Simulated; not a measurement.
# Pt4Si4Nd2B, PBE: a self-consistent calculation at fixed positions

Program: an electronic-structure code (development build), plane waves with its own PAW datasets. The cell is a crystal's, with a point defect. It was generated, and needn't be a real material.

## Input

Lengths are in Å, energies in eV and positions fractional. Keys for the starting density, mixing and convergence are left out.

```yaml
crystal:
  lattice:
    - [-2.061286, 2.060526, 5.004387]
    - [4.076576, 0.028469, -0.031115]
    - [2.118225, 6.211533, -4.993113]
  atoms:
    - { symbol: Pt, position: [0.12414, 0.245902, 0.619142] }
    - { symbol: Pt, position: [0.6308, 0.253576, 0.124115] }
    - { symbol: Pt, position: [0.376031, 0.750667, 0.874959] }
    - { symbol: Pt, position: [0.871477, 0.764078, 0.371398] }
    - { symbol: Si, position: [0.055156, 0.377926, 0.312174] }
    - { symbol: Si, position: [0.550753, 0.369772, 0.811855] }
    - { symbol: Si, position: [0.441027, 0.628492, 0.182107] }
    - { symbol: Si, position: [0.950151, 0.650203, 0.681445] }
    - { symbol: Nd, position: [0.00394, 0.001529, 0.998614] }
    - { symbol: Nd, position: [0.508037, 0.009733, 0.49677] }
    - { symbol: B, position: [0.650829, 0.501363, 0.628508] }
kpoints:
  mp_grid: { grid: [4, 5, 3], shift: [0.0, 0.5, 0.0] }
magnetization:
  spin_polarized: false
scf:
  occupations: { method: fermi_dirac }
  lower_state_search: "off"
hamiltonian:
  pseudopotentials: { kind: paw }
  xc: pbe
basis:
  ecutwfc: 420
```

## Result

- Free energy: -67453.9614 eV per cell, -6132.1783 eV per atom (its zero depends on the PAW datasets)
- Energy extrapolated to zero smearing: -67453.3999 eV per cell
- Valence electrons: 119
- k-points at the start of the run: 31
- Spin: not polarised

Electrons near each atom are the smooth valence density's integral over a sphere (radii in Å: Pt 1.40, Si 1.40, Nd 1.40, B 1.15). The spheres may overlap, only waves up to 11 Å⁻¹ are summed, and the values aren't ionic charges.

| Atom | Electrons |
|---|---|
| Pt 1 | 17.46 |
| Pt 2 | 17.41 |
| Pt 3 | 17.44 |
| Pt 4 | 17.43 |
| Si 5 | 4.06 |
| Si 6 | 4.59 |
| Si 7 | 4.01 |
| Si 8 | 4.89 |
| Nd 9 | 11.58 |
| Nd 10 | 11.79 |
| B 11 | 3.86 |

Long-wave Fourier components of the smooth valence density, as its integral over the cell times exp(-iG·r), in electrons:

| h k l | d, Å | Re | Im |
|---|---|---|---|
| 0 0 1 | 7.633 | -2.01 | 1.19 |
| 1 0 0 | 5.189 | -1.27 | 2.77 |
| 1 0 -1 | 4.986 | -37.0 | -0.20 |
| 1 0 1 | 3.824 | 11.9 | -2.59 |
| 0 0 2 | 3.816 | 12.3 | -1.81 |
| 1 -1 -1 | 3.793 | 7.72 | -0.18 |
| 0 1 0 | 3.753 | 11.2 | -0.43 |
| 0 1 1 | 3.608 | -0.14 | -0.80 |
| 1 0 -2 | 3.589 | -1.51 | -0.98 |
| 1 -1 0 | 3.587 | 2.17 | -0.86 |
| 1 -1 -2 | 3.234 | 2.49 | 1.24 |
| 0 1 -1 | 3.170 | 0.22 | 2.25 |
| 0 1 2 | 2.923 | -25.7 | 0.99 |
| 1 -1 1 | 2.883 | -25.4 | 0.44 |

This state isn't known to be the ground state.
